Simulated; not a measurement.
# O6KSAs4, r2SCAN: a self-consistent calculation at fixed positions

Program: an electronic-structure code (development build), plane waves with its own PAW datasets. The cell is a known structure type with other elements put in, then strained and with its atoms displaced. It was generated, and needn't be a real material.

## Input

Lengths are in Å, energies in eV and positions fractional. Keys for the starting density, mixing and convergence are left out.

```yaml
crystal:
  lattice:
    - [5.077767, 0.000632, -0.177037]
    - [-2.538336, 4.470587, 0.037176]
    - [-0.299331, -0.100239, 8.695563]
  atoms:
    - { symbol: O, position: [0.483703, 0.971295, 0.315148] }
    - { symbol: O, position: [0.513342, 0.498029, 0.302861] }
    - { symbol: O, position: [0.005327, 0.508949, 0.299878] }
    - { symbol: O, position: [0.0106, 0.473524, 0.690953] }
    - { symbol: O, position: [0.492397, 0.530576, 0.699215] }
    - { symbol: O, position: [0.487138, 0.972849, 0.686646] }
    - { symbol: K, position: [0.993863, 0.001085, 0.505733] }
    - { symbol: S, position: [0.953816, 0.996587, 0.004775] }
    - { symbol: As, position: [0.360077, 0.652303, 0.20242] }
    - { symbol: As, position: [0.624097, 0.279347, 0.205892] }
    - { symbol: As, position: [0.334334, 0.679693, 0.790516] }
    - { symbol: As, position: [0.657458, 0.350545, 0.796857] }
kpoints:
  mp_grid: { grid: [4, 4, 2], shift: [0.5, 0.5, 0.5] }
magnetization:
  spin_polarized: false
scf:
  occupations: { method: cold, width: 0.0289 }
  lower_state_search: "off"
hamiltonian:
  pseudopotentials: { kind: paw }
  xc: r2scan
basis:
  ecutwfc: 500
```

## Result

- Free energy: -25313.2870 eV per cell, -2109.4406 eV per atom (its zero depends on the PAW datasets)
- Energy extrapolated to zero smearing: -25313.2865 eV per cell
- Valence electrons: 111
- k-points at the start of the run: 16
- Spin: not polarised

Electrons near each atom are the smooth valence density's integral over a sphere (radii in Å: O 0.95, K 1.40, S 1.32, As 1.40). The spheres may overlap, only waves up to 11 Å⁻¹ are summed, and the values aren't ionic charges.

| Atom | Electrons |
|---|---|
| O 1 | 5.97 |
| O 2 | 6.09 |
| O 3 | 5.79 |
| O 4 | 5.92 |
| O 5 | 6.08 |
| O 6 | 5.95 |
| K 7 | 7.81 |
| S 8 | 5.03 |
| As 9 | 16.02 |
| As 10 | 15.52 |
| As 11 | 17.01 |
| As 12 | 14.85 |

Long-wave Fourier components of the smooth valence density, as its integral over the cell times exp(-iG·r), in electrons:

| h k l | d, Å | Re | Im |
|---|---|---|---|
| 0 0 1 | 8.678 | 0.84 | 0.14 |
| 0 1 0 | 4.470 | -21.1 | 1.55 |
| 1 -1 0 | 4.411 | -20.9 | 4.57 |
| 1 0 0 | 4.407 | -28.6 | -1.07 |
| 0 0 2 | 4.339 | -52.8 | -1.55 |
| 1 0 -1 | 4.048 | -7.05 | -1.90 |
| 1 -1 -1 | 4.012 | -3.47 | 0.56 |
| 0 1 -1 | 4.012 | -2.59 | 1.43 |
| 0 1 1 | 3.937 | -8.43 | -3.47 |
| 1 -1 1 | 3.857 | -4.27 | -1.10 |
| 1 0 1 | 3.821 | -6.06 | 4.16 |
| 1 0 -2 | 3.209 | 36.7 | 1.98 |
| 1 -1 -2 | 3.172 | 25.0 | -0.74 |
| 0 1 -2 | 3.150 | 31.9 | 0.51 |

This state isn't known to be the ground state.
